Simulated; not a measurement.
# V2Hf2Si2, a composed functional: a self-consistent calculation at fixed positions

Program: an electronic-structure code (development build), plane waves with its own PAW datasets. The cell is a known structure type with other elements put in, at an estimated volume. It was generated, and needn't be a real material.

## Input

Lengths are in Å, energies in eV and positions fractional. Keys for the starting density, mixing and convergence are left out.

```yaml
crystal:
  lattice:
    - [3.807126, 0.0, 0.0]
    - [0.0, 3.807126, 0.0]
    - [0.0, 0.0, 7.430851]
  atoms:
    - { symbol: V, position: [0.0, 0.0, 0.0] }
    - { symbol: V, position: [0.5, 0.5, 0.0] }
    - { symbol: Hf, position: [0.5, 0.0, 0.64] }
    - { symbol: Hf, position: [0.0, 0.5, 0.36] }
    - { symbol: Si, position: [0.5, 0.0, 0.255] }
    - { symbol: Si, position: [0.0, 0.5, 0.745] }
kpoints:
  mp_grid: { grid: [3, 3, 2], shift: [0, 0, 0] }
magnetization:
  spin_polarized: false
scf:
  occupations: { method: fermi_dirac }
hamiltonian:
  pseudopotentials: { kind: paw }
  xc: { preset: r2scan0, exx: 0.288 }
basis:
  ecutwfc: 500
```

## Result

The hybrid ran on the mesh above. Its free energy and density were then corrected to a 5×5×3 mesh, by adding the change that an r2SCAN run showed between the two meshes.

- Free energy: -38566.8513 eV per cell, -6427.8085 eV per atom (its zero depends on the PAW datasets)
- Valence electrons: 86
- k-points at the start of the run: 6
- Spin: not polarised

Electrons near each atom are the smooth valence density's integral over a sphere (radii in Å: V 1.40, Hf 1.40, Si 1.40). The spheres may overlap, only waves up to 11 Å⁻¹ are summed, and the values aren't ionic charges.

| Atom | Electrons |
|---|---|
| V 1 | 12.11 |
| V 2 | 12.11 |
| Hf 3 | 23.80 |
| Hf 4 | 23.80 |
| Si 5 | 3.55 |
| Si 6 | 3.55 |

Long-wave Fourier components of the smooth valence density, as its integral over the cell times exp(-iG·r), in electrons:

| h k l | d, Å | Re | Im |
|---|---|---|---|
| 0 0 1 | 7.431 | -6.94 | 0.00 |
| 0 0 2 | 3.715 | 8.27 | 0.00 |
| 0 1 1 | 3.388 | 0.00 | 25.8 |
| 0 1 -1 | 3.388 | 0.00 | -25.8 |
| 1 0 1 | 3.388 | 0.00 | -25.8 |
| 1 0 -1 | 3.388 | 0.00 | 25.8 |
| 1 1 0 | 2.692 | -18.4 | 0.00 |
| 1 -1 0 | 2.692 | -18.4 | 0.00 |
| 0 1 2 | 2.659 | 0.00 | -31.0 |
| 0 1 -2 | 2.659 | 0.00 | 31.0 |
| 1 0 2 | 2.659 | 0.00 | 31.0 |
| 1 0 -2 | 2.659 | 0.00 | -31.0 |
| 1 1 1 | 2.531 | 33.7 | 0.00 |
| 1 1 -1 | 2.531 | 33.7 | 0.00 |

This state isn't known to be the ground state.
